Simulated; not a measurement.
# PBi3, a composed functional: a self-consistent calculation at fixed positions

Program: an electronic-structure code (development build), plane waves with its own PAW datasets. The cell is a known structure type with other elements put in, then strained and with its atoms displaced. It was generated, and needn't be a real material.

## Input

Lengths are in Å, energies in eV and positions fractional. Keys for the starting density, mixing and convergence are left out.

```yaml
crystal:
  lattice:
    - [4.83028, 0.011189, 0.084019]
    - [0.011189, 4.818563, 0.00022]
    - [0.084019, 0.00022, 4.767864]
  atoms:
    - { symbol: P, position: [0.989905, 0.013395, 0.993494] }
    - { symbol: Bi, position: [0.005093, 0.506402, 0.51234] }
    - { symbol: Bi, position: [0.49266, 0.002083, 0.509043] }
    - { symbol: Bi, position: [0.489825, 0.510435, 0.997419] }
kpoints:
  mp_grid: { grid: [4, 4, 4], shift: [0.0, 0.0, 0.5] }
magnetization:
  spin_polarized: false
scf:
  occupations: { method: fermi_dirac, width: 0.0207 }
  lower_state_search: "off"
hamiltonian:
  pseudopotentials: { kind: paw }
  xc:
    exchange: { pbe: { weight: 1.0, kappa: 1.134, mu: 0.134 } }
    correlation: lda
basis:
  ecutwfc: 420
```

## Result

- Free energy: -37793.3233 eV per cell, -9448.3308 eV per atom (its zero depends on the PAW datasets)
- Energy extrapolated to zero smearing: -37793.3215 eV per cell
- Valence electrons: 50
- k-points at the start of the run: 32
- Spin: not polarised

Electrons near each atom are the smooth valence density's integral over a sphere (radii in Å: P 1.39, Bi 1.40). The spheres may overlap, only waves up to 11 Å⁻¹ are summed, and the values aren't ionic charges.

| Atom | Electrons |
|---|---|
| P 1 | 4.05 |
| Bi 2 | 12.77 |
| Bi 3 | 12.77 |
| Bi 4 | 12.75 |

Long-wave Fourier components of the smooth valence density, as its integral over the cell times exp(-iG·r), in electrons:

| h k l | d, Å | Re | Im |
|---|---|---|---|
| 1 0 0 | 4.828 | -7.91 | -1.41 |
| 0 1 0 | 4.819 | -7.91 | 0.77 |
| 0 0 1 | 4.766 | -7.87 | 1.84 |
| 1 0 1 | 3.453 | -6.63 | 0.41 |
| 1 1 0 | 3.418 | -6.65 | 0.29 |
| 1 -1 0 | 3.403 | -6.75 | 0.89 |
| 0 1 -1 | 3.388 | -6.61 | 0.39 |
| 0 1 1 | 3.388 | -6.66 | -0.09 |
| 1 0 -1 | 3.334 | -6.58 | 0.14 |
| 1 1 1 | 2.811 | 23.3 | -1.13 |
| 1 -1 1 | 2.802 | 23.2 | 0.84 |
| 1 1 -1 | 2.746 | 22.7 | 0.46 |
| 1 -1 -1 | 2.737 | 22.5 | 2.37 |
| 2 0 0 | 2.414 | 18.7 | 1.05 |

This state isn't known to be the ground state.
